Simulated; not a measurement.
# Cu8Sr2S6, r2SCAN: a self-consistent calculation at fixed positions

Program: an electronic-structure code (development build), plane waves with its own PAW datasets. The cell is a slab in vacuum. It was generated, and needn't be a real material.

## Input

Lengths are in Å, energies in eV and positions fractional. Keys for the starting density, mixing and convergence are left out.

```yaml
crystal:
  lattice:
    - [10.278009, 0.0, 0.0]
    - [0.21673, -7.107774, 0.0]
    - [0.0, 0.0, 16.533566]
  atoms:
    - { symbol: Cu, position: [0.473226, 0.745861, 0.049773] }
    - { symbol: Cu, position: [0.979317, 0.152451, 0.094082] }
    - { symbol: Cu, position: [0.528769, 0.15289, 0.099153] }
    - { symbol: Cu, position: [0.025026, 0.758331, 0.044689] }
    - { symbol: Sr, position: [0.752696, 0.502556, 0.017335] }
    - { symbol: Sr, position: [0.260644, 0.411408, 0.128752] }
    - { symbol: S, position: [0.254797, 0.811209, 0.052392] }
    - { symbol: S, position: [0.751666, 0.079101, 0.088811] }
    - { symbol: S, position: [0.561557, 0.604897, 0.15702] }
    - { symbol: S, position: [0.066609, 0.144526, 0.224076] }
    - { symbol: S, position: [0.460885, 0.140605, 0.223234] }
    - { symbol: S, position: [0.945475, 0.598686, 0.152565] }
    - { symbol: Cu, position: [0.637149, 0.88865, 0.193068] }
    - { symbol: Cu, position: [0.131887, 0.864625, 0.19285] }
    - { symbol: Cu, position: [0.377848, 0.876991, 0.192972] }
    - { symbol: Cu, position: [0.882815, 0.872103, 0.192178] }
kpoints:
  mp_grid: { grid: [2, 3, 1], shift: [0.0, 0.5, 0.0] }
magnetization:
  spin_polarized: false
scf:
  occupations: { method: fermi_dirac, width: 0.0122 }
  lower_state_search: "off"
hamiltonian:
  pseudopotentials: { kind: paw }
  xc: r2scan
basis:
  ecutwfc: 500
```

## Result

- Free energy: -65595.8589 eV per cell, -4099.7412 eV per atom (its zero depends on the PAW datasets)
- Energy extrapolated to zero smearing: -65595.8589 eV per cell
- Valence electrons: 208
- k-points at the start of the run: 4
- Spin: not polarised

Electrons near each atom are the smooth valence density's integral over a sphere (radii in Å: Cu 1.40, Sr 1.40, S 1.32). The spheres may overlap, only waves up to 11 Å⁻¹ are summed, and the values aren't ionic charges.

| Atom | Electrons |
|---|---|
| Cu 1 | 18.52 |
| Cu 2 | 18.30 |
| Cu 3 | 18.53 |
| Cu 4 | 18.33 |
| Sr 5 | 7.93 |
| Sr 6 | 7.92 |
| S 7 | 5.28 |
| S 8 | 5.28 |
| S 9 | 5.31 |
| S 10 | 5.30 |
| S 11 | 5.42 |
| S 12 | 5.35 |
| Cu 13 | 18.46 |
| Cu 14 | 18.53 |
| Cu 15 | 18.52 |
| Cu 16 | 18.52 |

Long-wave Fourier components of the smooth valence density, as its integral over the cell times exp(-iG·r), in electrons:

| h k l | d, Å | Re | Im |
|---|---|---|---|
| 0 0 1 | 16.534 | 128 | -137 |
| 1 0 0 | 10.273 | 0.24 | -0.06 |
| 1 0 1 | 8.726 | -2.06 | 3.55 |
| 1 0 -1 | 8.726 | 3.56 | 1.73 |
| 0 0 2 | 8.267 | -11.6 | -135 |
| 0 1 0 | 7.108 | 61.9 | 53.1 |
| 0 1 1 | 6.530 | 59.4 | -26.0 |
| 0 1 -1 | 6.530 | -10.1 | 85.2 |
| 1 0 2 | 6.441 | 1.67 | 6.30 |
| 1 0 -2 | 6.441 | 1.89 | 4.24 |
| 1 1 0 | 5.930 | 10.0 | 2.74 |
| 1 -1 0 | 5.763 | -9.15 | -1.55 |
| 1 1 1 | 5.582 | 18.0 | 0.45 |
| 1 1 -1 | 5.582 | 6.98 | 0.88 |

This state isn't known to be the ground state.
